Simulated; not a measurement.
# AuSc, revPBE: a self-consistent calculation at fixed positions

Program: an electronic-structure code (development build), plane waves with its own PAW datasets. The cell is a crystal's, with a point defect. It was generated, and needn't be a real material.

## Input

Lengths are in Å, energies in eV and positions fractional. Keys for the starting density, mixing and convergence are left out.

```yaml
crystal:
  lattice:
    - [3.297447, 0.004208, -0.008203]
    - [0.004208, 3.291077, -0.000398]
    - [-0.008203, -0.000398, 3.315731]
  atoms:
    - { symbol: Au, position: [0.023971, 0.022217, 0.988827] }
    - { symbol: Sc, position: [0.502096, 0.463202, 0.548406] }
kpoints:
  mp_grid: { grid: [6, 6, 5], shift: [0.5, 0.0, 0.0] }
magnetization:
  spin_polarized: false
scf:
  occupations: { method: fermi_dirac }
  lower_state_search: "off"
hamiltonian:
  pseudopotentials: { kind: paw }
  xc: revpbe
basis:
  ecutwfc: 420
```

## Result

- Free energy: -15299.5939 eV per cell, -7649.7969 eV per atom (its zero depends on the PAW datasets)
- Energy extrapolated to zero smearing: -15299.5737 eV per cell
- Valence electrons: 30
- k-points at the start of the run: 90
- Spin: not polarised

Electrons near each atom are the smooth valence density's integral over a sphere (radii in Å: Au 1.40, Sc 1.40). The spheres may overlap, only waves up to 11 Å⁻¹ are summed, and the values aren't ionic charges.

| Atom | Electrons |
|---|---|
| Au 1 | 18.05 |
| Sc 2 | 9.71 |

Long-wave Fourier components of the smooth valence density, as its integral over the cell times exp(-iG·r), in electrons:

| h k l | d, Å | Re | Im |
|---|---|---|---|
| 0 0 1 | 3.316 | 6.16 | 2.98 |
| 1 0 0 | 3.297 | 5.72 | -1.83 |
| 0 1 0 | 3.291 | 5.91 | -3.36 |
| 1 0 -1 | 2.344 | 13.4 | -0.54 |
| 0 1 -1 | 2.336 | 12.9 | 0.65 |
| 0 1 1 | 2.336 | 13.7 | -0.97 |
| 1 1 0 | 2.332 | 13.3 | -1.47 |
| 1 0 1 | 2.332 | 13.5 | -2.24 |
| 1 -1 0 | 2.326 | 13.6 | -1.28 |
| 1 1 -1 | 1.911 | 2.63 | -4.18 |
| 1 -1 -1 | 1.907 | 2.52 | -0.75 |
| 1 1 1 | 1.904 | 2.38 | -1.06 |
| 1 -1 1 | 1.901 | 3.06 | 2.37 |
| 0 0 2 | 1.658 | 7.20 | -1.00 |

This state isn't known to be the ground state.
